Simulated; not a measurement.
# KI, PBE: a self-consistent calculation at fixed positions

Program: an electronic-structure code (development build), plane waves with its own PAW datasets. The cell matches entry 9008654 of the Crystallography Open Database, at 1.012 times its volume per atom.

## Input

Lengths are in Å, energies in eV and positions fractional. Keys for the starting density, mixing and convergence are left out.

```yaml
crystal:
  lattice:
    - [0.0, 3.546488, 3.546488]
    - [3.546488, 0.0, 3.546488]
    - [3.546488, 3.546488, 0.0]
  atoms:
    - { symbol: K, position: [0.0, 0.0, 0.0] }
    - { symbol: I, position: [0.5, 0.5, 0.5] }
kpoints:
  mp_grid: { grid: [5, 5, 5], shift: [0.0, 0.0, 0.0] }
magnetization:
  spin_polarized: false
scf:
  occupations: { method: gaussian, width: 0.013 }
  lower_state_search: "off"
hamiltonian:
  pseudopotentials: { kind: paw }
  xc: pbe
basis:
  ecutwfc: 420
```

## Result

- Free energy: -9053.6931 eV per cell, -4526.8466 eV per atom (its zero depends on the PAW datasets)
- Energy extrapolated to zero smearing: -9053.6931 eV per cell
- Valence electrons: 26
- k-points at the start of the run: 10
- Spin: not polarised

Electrons near each atom are the smooth valence density's integral over a sphere (radii in Å: K 1.40, I 1.40). The spheres may overlap, only waves up to 11 Å⁻¹ are summed, and the values aren't ionic charges.

| Atom | Electrons |
|---|---|
| K 1 | 7.80 |
| I 2 | 15.14 |

Long-wave Fourier components of the smooth valence density, as its integral over the cell times exp(-iG·r), in electrons:

| h k l | d, Å | Re | Im |
|---|---|---|---|
| 0 0 1 | 4.095 | -6.39 | 0.00 |
| 0 1 0 | 4.095 | -6.39 | 0.00 |
| 1 0 0 | 4.095 | -6.39 | 0.00 |
| 1 1 1 | 4.095 | -6.39 | 0.00 |
| 0 1 1 | 3.546 | 17.3 | 0.00 |
| 1 0 1 | 3.546 | 17.3 | 0.00 |
| 1 1 0 | 3.546 | 17.3 | 0.00 |
| 0 1 -1 | 2.508 | 12.6 | 0.00 |
| 1 0 -1 | 2.508 | 12.6 | 0.00 |
| 1 1 2 | 2.508 | 12.6 | 0.00 |
| 1 2 1 | 2.508 | 12.6 | 0.00 |
| 1 -1 0 | 2.508 | 12.6 | 0.00 |
| 2 1 1 | 2.508 | 12.6 | 0.00 |
| 0 1 2 | 2.139 | -3.68 | 0.00 |

This state isn't known to be the ground state.
